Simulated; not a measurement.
# Ir3Co3, PBE +U with spin-orbit coupling: a self-consistent calculation at fixed positions

Program: an electronic-structure code (development build), plane waves with its own PAW datasets. The cell is a known structure type with other elements put in, at an estimated volume. It was generated, and needn't be a real material.

## Input

Lengths are in Å, energies in eV and positions fractional. Keys for the starting density, mixing and convergence are left out.

```yaml
crystal:
  lattice:
    - [4.596308, 0.0, 0.0]
    - [0.0, 2.827129, 0.0]
    - [-1.722895, 0.0, 6.661943]
  atoms:
    - { symbol: Ir, position: [0.263, 0.5, 0.336], spin: 1, spin_axis: [1.0, 0.0, 0.0] }
    - { symbol: Ir, position: [0.737, 0.5, 0.664], spin: 1, spin_axis: [1.0, 0.0, 0.0] }
    - { symbol: Co, position: [0.234, 0.0, 0.66], spin: 3, spin_axis: [1.0, 0.0, 0.0] }
    - { symbol: Co, position: [0.766, 0.0, 0.34], spin: 3, spin_axis: [1.0, 0.0, 0.0] }
    - { symbol: Ir, position: [0.5, 0.5, 0.0], spin: 1, spin_axis: [1.0, 0.0, 0.0] }
    - { symbol: Co, position: [0.0, 0.0, 0.0], spin: 3, spin_axis: [1.0, 0.0, 0.0] }
kpoints:
  mp_grid: { grid: [4, 6, 3], shift: [0.5, 0.0, 0.5] }
magnetization:
  noncollinear: true
  spin_orbit: true
scf:
  occupations: { method: fermi_dirac }
hamiltonian:
  pseudopotentials: { kind: paw_fr }
  xc: pbe
  hubbard:
    projectors: all-electron-ortho-atomic
    sites:
      - { species: Co, l: d, u_eff: 3.7 }
      - { species: Ir, l: d, u_eff: 2.33 }
basis:
  ecutwfc: 420
```

## Result

- Free energy: -51268.8047 eV per cell, -8544.8008 eV per atom (its zero depends on the PAW datasets)
- Energy extrapolated to zero smearing: -51268.7375 eV per cell
- Valence electrons: 102
- k-points at the start of the run: 24
- Spin: spinor wavefunctions
- Total spin moment of the cell: about (4.5, 0.0, -8.3) μB

Electrons near each atom are the smooth valence density's integral over a sphere (radii in Å: Ir 1.40, Co 1.39). The spheres may overlap, only waves up to 11 Å⁻¹ are summed, and the values aren't ionic charges. The spin moments are the program's own, under a smooth weight round each atom that overlaps its neighbours', so an atom can show some of a neighbour's spin and they needn't add up to the total.

| Atom | Electrons | Spin moment (x, y, z), μB |
|---|---|---|
| Ir 1 | 15.99 | 0.37, 0.00, -0.69 |
| Ir 2 | 15.99 | 0.37, 0.00, -0.69 |
| Co 3 | 16.50 | 1.01, 0.00, -1.90 |
| Co 4 | 16.50 | 1.01, 0.00, -1.90 |
| Ir 5 | 15.92 | 0.39, 0.00, -0.71 |
| Co 6 | 16.45 | 1.04, 0.00, -1.88 |

Eigenvalues of the Hubbard occupation matrices (spin and orbital together):

- Ir 1 5d: 0.63 0.64 0.72 0.74 0.78 0.86 0.91 0.93 0.95 0.95
- Ir 2 5d: 0.63 0.64 0.72 0.74 0.78 0.86 0.91 0.93 0.95 0.95
- Co 3 3d: 0.07 0.07 0.80 0.85 0.86 0.97 0.97 0.98 0.99 0.99
- Co 4 3d: 0.07 0.07 0.80 0.85 0.86 0.97 0.97 0.98 0.99 0.99
- Ir 5 5d: 0.62 0.63 0.69 0.74 0.81 0.86 0.92 0.93 0.95 0.96
- Co 6 3d: 0.06 0.07 0.81 0.82 0.89 0.97 0.97 0.98 0.99 1.00

Long-wave Fourier components of the smooth valence density, as its integral over the cell times exp(-iG·r), in electrons:

| h k l | d, Å | Re | Im |
|---|---|---|---|
| 0 0 1 | 6.662 | -1.57 | 0.00 |
| 1 0 0 | 4.450 | 2.18 | 0.00 |
| 1 0 -1 | 4.221 | -1.14 | 0.00 |
| 1 0 1 | 3.335 | 5.14 | 0.00 |
| 0 0 2 | 3.331 | 2.60 | 0.00 |
| 1 0 -2 | 3.059 | 7.16 | 0.00 |
| 0 1 0 | 2.827 | 8.35 | 0.00 |
| 0 1 1 | 2.603 | -0.59 | 0.00 |
| 0 1 -1 | 2.603 | -0.59 | 0.00 |
| 1 0 2 | 2.394 | -3.33 | 0.00 |
| 1 1 0 | 2.386 | 21.9 | 0.00 |
| 1 -1 0 | 2.386 | 21.9 | 0.00 |
| 1 1 -1 | 2.349 | -14.4 | 0.00 |
| 1 -1 -1 | 2.349 | -14.4 | 0.00 |

This state isn't known to be the ground state.
